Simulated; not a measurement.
# Ti5O5, PBE +U: a self-consistent calculation at fixed positions

Program: an electronic-structure code (development build), plane waves with its own PAW datasets. The cell is strained, with displaced atoms. It was generated, and needn't be a real material.

## Input

Lengths are in Å, energies in eV and positions fractional. Keys for the starting density, mixing and convergence are left out.

```yaml
crystal:
  lattice:
    - [-5.70909, 0.001057, -0.003483]
    - [0.002464, 0.000157, 4.044252]
    - [-1.371148, 4.393122, 2.021458]
  atoms:
    - { symbol: Ti, position: [0.485648, 0.970382, 0.047785], spin: 1.0 }
    - { symbol: Ti, position: [0.778118, 0.643447, 0.756666], spin: 1.0 }
    - { symbol: Ti, position: [0.222091, 0.348318, 0.319877], spin: 1.0 }
    - { symbol: Ti, position: [0.330534, 0.620885, 0.659981], spin: 1.0 }
    - { symbol: Ti, position: [0.632076, 0.283515, 0.355523], spin: 1.0 }
    - { symbol: O, position: [0.660474, 0.806853, 0.34057] }
    - { symbol: O, position: [0.301146, 0.198233, 0.666145] }
    - { symbol: O, position: [0.168815, 0.808783, 0.31086] }
    - { symbol: O, position: [0.832103, 0.131765, 0.609254] }
    - { symbol: O, position: [0.985209, 0.446959, 0.027454] }
kpoints:
  mp_grid: { grid: [4, 5, 4], shift: [0.0, 0.5, 0.5] }
magnetization:
  spin_polarized: true
scf:
  occupations: { method: fermi_dirac }
hamiltonian:
  pseudopotentials: { kind: paw }
  xc: pbe
  hubbard:
    projectors: all-electron-ortho-atomic
    sites:
      - { species: Ti, l: d, u_eff: 4.14 }
      - { species: O, l: p, u_eff: 0.0 }
    v: [{ species: [Ti, O], l: [d, p], v: 0.56, r_cut: 2.045 }]
basis:
  ecutwfc: 420
```

## Result

- Free energy: -15324.8793 eV per cell, -1532.4879 eV per atom (its zero depends on the PAW datasets)
- Energy extrapolated to zero smearing: -15324.8508 eV per cell
- Valence electrons: 90
- k-points at the start of the run: 40
- Spin: collinear
- Total spin moment of the cell: about 0.2 μB

Electrons near each atom are the smooth valence density's integral over a sphere (radii in Å: Ti 1.40, O 0.95). The spheres may overlap, only waves up to 11 Å⁻¹ are summed, and the values aren't ionic charges. The spin moments are the program's own, from other spheres that don't overlap.

| Atom | Electrons | Spin moment, μB |
|---|---|---|
| Ti 1 | 12.03 | -0.71 |
| Ti 2 | 11.70 | 0.40 |
| Ti 3 | 12.23 | 0.49 |
| Ti 4 | 12.28 | -0.45 |
| Ti 5 | 12.18 | 0.49 |
| O 6 | 5.89 | -0.02 |
| O 7 | 6.02 | 0.01 |
| O 8 | 5.87 | -0.02 |
| O 9 | 5.88 | -0.01 |
| O 10 | 5.75 | -0.01 |

Long-wave Fourier components of the smooth valence density, as its integral over the cell times exp(-iG·r), in electrons:

| h k l | d, Å | Re | Im |
|---|---|---|---|
| 1 0 0 | 5.449 | -12.0 | -2.36 |
| 0 0 1 | 4.393 | -11.3 | -3.93 |
| 1 0 1 | 4.063 | -2.96 | 5.48 |
| 0 1 1 | 3.674 | -5.08 | 0.13 |
| 0 1 0 | 3.674 | -6.05 | -1.81 |
| 1 -1 0 | 3.241 | -5.77 | 4.58 |
| 1 1 1 | 3.237 | -11.0 | -7.89 |
| 1 0 -1 | 3.009 | 4.69 | -0.85 |
| 1 -1 -1 | 2.885 | -9.48 | -10.8 |
| 1 1 0 | 2.882 | -10.3 | 2.45 |
| 2 0 0 | 2.724 | -15.0 | -0.15 |
| 2 0 1 | 2.705 | -4.19 | -3.13 |
| 1 -1 1 | 2.398 | -9.54 | 3.36 |
| 1 1 2 | 2.397 | -4.76 | -4.57 |

This state isn't known to be the ground state.
